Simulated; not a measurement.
# O6W2, a composed functional: a self-consistent calculation at fixed positions

Program: an electronic-structure code (development build), plane waves with its own PAW datasets. The system is an isolated atom, molecule or cluster in a periodic box.

## Input

Lengths are in Å, energies in eV and positions fractional. Keys for the starting density, mixing and convergence are left out.

```yaml
crystal:
  lattice:
    - [18.333069, 0.0, 0.0]
    - [0.0, 18.333069, 0.0]
    - [0.0, 0.0, 18.333069]
  atoms:
    - { symbol: O, position: [0.5, 0.5, 0.5] }
    - { symbol: W, position: [0.604048449, 0.5, 0.5], spin: 1 }
    - { symbol: W, position: [0.395951551, 0.5, 0.5], spin: 1 }
    - { symbol: O, position: [0.604048449, 0.608392591, 0.5] }
    - { symbol: O, position: [0.395951551, 0.608392591, 0.5] }
    - { symbol: O, position: [0.291903101, 0.5, 0.5] }
    - { symbol: O, position: [0.395951551, 0.391607409, 0.5] }
    - { symbol: O, position: [0.708096899, 0.5, 0.5] }
kpoints:
  mp_grid: { grid: [1, 1, 1], shift: [0.0, 0.0, 0.0] }
magnetization:
  spin_polarized: true
scf:
  occupations: { method: fermi_dirac }
hamiltonian:
  pseudopotentials: { kind: paw }
  xc:
    exchange: { pbe: { weight: 1.0, kappa: 0.857, mu: 0.2432 } }
    correlation: pbe
basis:
  ecutwfc: 420
```

## Result

- Free energy: -24245.2160 eV per cell, -3030.6520 eV per atom (its zero depends on the PAW datasets)
- Energy extrapolated to zero smearing: -24245.1547 eV per cell
- Valence electrons: 64
- k-points at the start of the run: 1
- Spin: collinear
- Total spin moment of the cell: about 0.0 μB

Electrons near each atom are the smooth valence density's integral over a sphere (radii in Å: O 0.95, W 1.40). The spheres may overlap, only waves up to 11 Å⁻¹ are summed, and the values aren't ionic charges. The spin moments are the program's own, from other spheres that don't overlap.

| Atom | Electrons | Spin moment, μB |
|---|---|---|
| O 1 | 5.79 | -0.05 |
| W 2 | 12.48 | 0.45 |
| W 3 | 12.69 | 0.44 |
| O 4 | 5.36 | -0.36 |
| O 5 | 5.38 | -0.64 |
| O 6 | 5.43 | -0.55 |
| O 7 | 5.39 | -0.62 |
| O 8 | 5.47 | -0.17 |

Long-wave Fourier components of the smooth valence density, as its integral over the cell times exp(-iG·r), in electrons:

| h k l | d, Å | Re | Im |
|---|---|---|---|
| 0 0 1 | 18.333 | -63.1 | 0.00 |
| 0 1 0 | 18.333 | -58.9 | 3.93 |
| 1 0 0 | 18.333 | -44.7 | -3.75 |
| 0 1 1 | 12.963 | 58.1 | -3.89 |
| 0 1 -1 | 12.963 | 58.1 | -3.89 |
| 1 0 1 | 12.963 | 44.1 | 3.71 |
| 1 0 -1 | 12.963 | 44.1 | 3.71 |
| 1 1 0 | 12.963 | 38.4 | -0.25 |
| 1 -1 0 | 12.963 | 43.2 | 5.95 |
| 1 1 1 | 10.585 | -37.9 | 0.25 |
| 1 1 -1 | 10.585 | -37.9 | 0.25 |
| 1 -1 1 | 10.585 | -42.6 | -5.88 |
| 1 -1 -1 | 10.585 | -42.6 | -5.88 |
| 0 0 2 | 9.166 | 60.6 | 0.00 |

This state isn't known to be the ground state.
